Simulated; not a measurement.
# Rh2Ho2, PBE +U: a self-consistent calculation at fixed positions

Program: an electronic-structure code (development build), plane waves with its own PAW datasets. The cell matches entry 1523385 of the Crystallography Open Database, at 1.040 times its volume per atom.

## Input

Lengths are in Å, energies in eV and positions fractional. Keys for the starting density, mixing and convergence are left out.

```yaml
crystal:
  lattice:
    - [3.42164293, 0.0, 3.42164293]
    - [0.0, 3.42164293, 0.0]
    - [3.42164293, 0.0, -3.42164293]
  atoms:
    - { symbol: Rh, position: [0.0, 0.5, 0.5], spin: 1.0 }
    - { symbol: Rh, position: [0.5, 0.5, 0.0], spin: 1.0 }
    - { symbol: Ho, position: [0.0, 0.0, 0.0], spin: 4.0 }
    - { symbol: Ho, position: [0.5, 0.0, 0.5], spin: 4.0 }
kpoints:
  mp_grid: { grid: [4, 5, 4], shift: [0.0, 0.0, 0.0] }
magnetization:
  spin_polarized: true
scf:
  occupations: { method: cold, width: 0.26 }
hamiltonian:
  pseudopotentials: { kind: paw }
  xc: pbe
  hubbard:
    projectors: atomic
    sites:
      - { species: Ho, l: f, u_eff: 6.25 }
      - { species: Rh, l: d, u_eff: 2.21 }
basis:
  ecutwfc: 420
```

## Result

- Free energy: -35444.7014 eV per cell, -8861.1754 eV per atom (its zero depends on the PAW datasets)
- Energy extrapolated to zero smearing: -35444.6970 eV per cell
- Valence electrons: 76
- k-points at the start of the run: 42 (the crystal's symmetry wasn't imposed)
- Spin: collinear
- Total spin moment of the cell: about 8.1 μB

Electrons near each atom are the smooth valence density's integral over a sphere (radii in Å: Rh 1.40, Ho 1.40). The spheres may overlap, only waves up to 11 Å⁻¹ are summed, and the values aren't ionic charges. The spin moments are the program's own, from other spheres that don't overlap.

| Atom | Electrons | Spin moment, μB |
|---|---|---|
| Rh 1 | 16.27 | -0.06 |
| Rh 2 | 16.27 | -0.06 |
| Ho 3 | 18.85 | 4.04 |
| Ho 4 | 18.85 | 4.04 |

Long-wave Fourier components of the smooth valence density, as its integral over the cell times exp(-iG·r), in electrons:

| h k l | d, Å | Re | Im |
|---|---|---|---|
| 1 0 1 | 3.422 | 5.26 | 0.00 |
| 0 1 0 | 3.422 | 5.26 | 0.00 |
| 1 0 -1 | 3.422 | 5.26 | 0.00 |
| 0 0 2 | 2.420 | 39.8 | 0.00 |
| 1 1 1 | 2.420 | 39.8 | 0.00 |
| 1 1 -1 | 2.420 | 39.8 | 0.00 |
| 1 -1 1 | 2.420 | 39.8 | 0.00 |
| 1 -1 -1 | 2.420 | 39.8 | 0.00 |
| 2 0 0 | 2.420 | 39.8 | 0.00 |
| 2 1 0 | 1.976 | 5.26 | 0.00 |
| 2 -1 0 | 1.976 | 5.26 | 0.00 |
| 0 1 2 | 1.976 | 5.26 | 0.00 |
| 0 1 -2 | 1.976 | 5.26 | 0.00 |
| 2 0 2 | 1.711 | 25.0 | 0.00 |

This state isn't known to be the ground state. An open f shell has many self-consistent states, and a run often ends in a higher one.
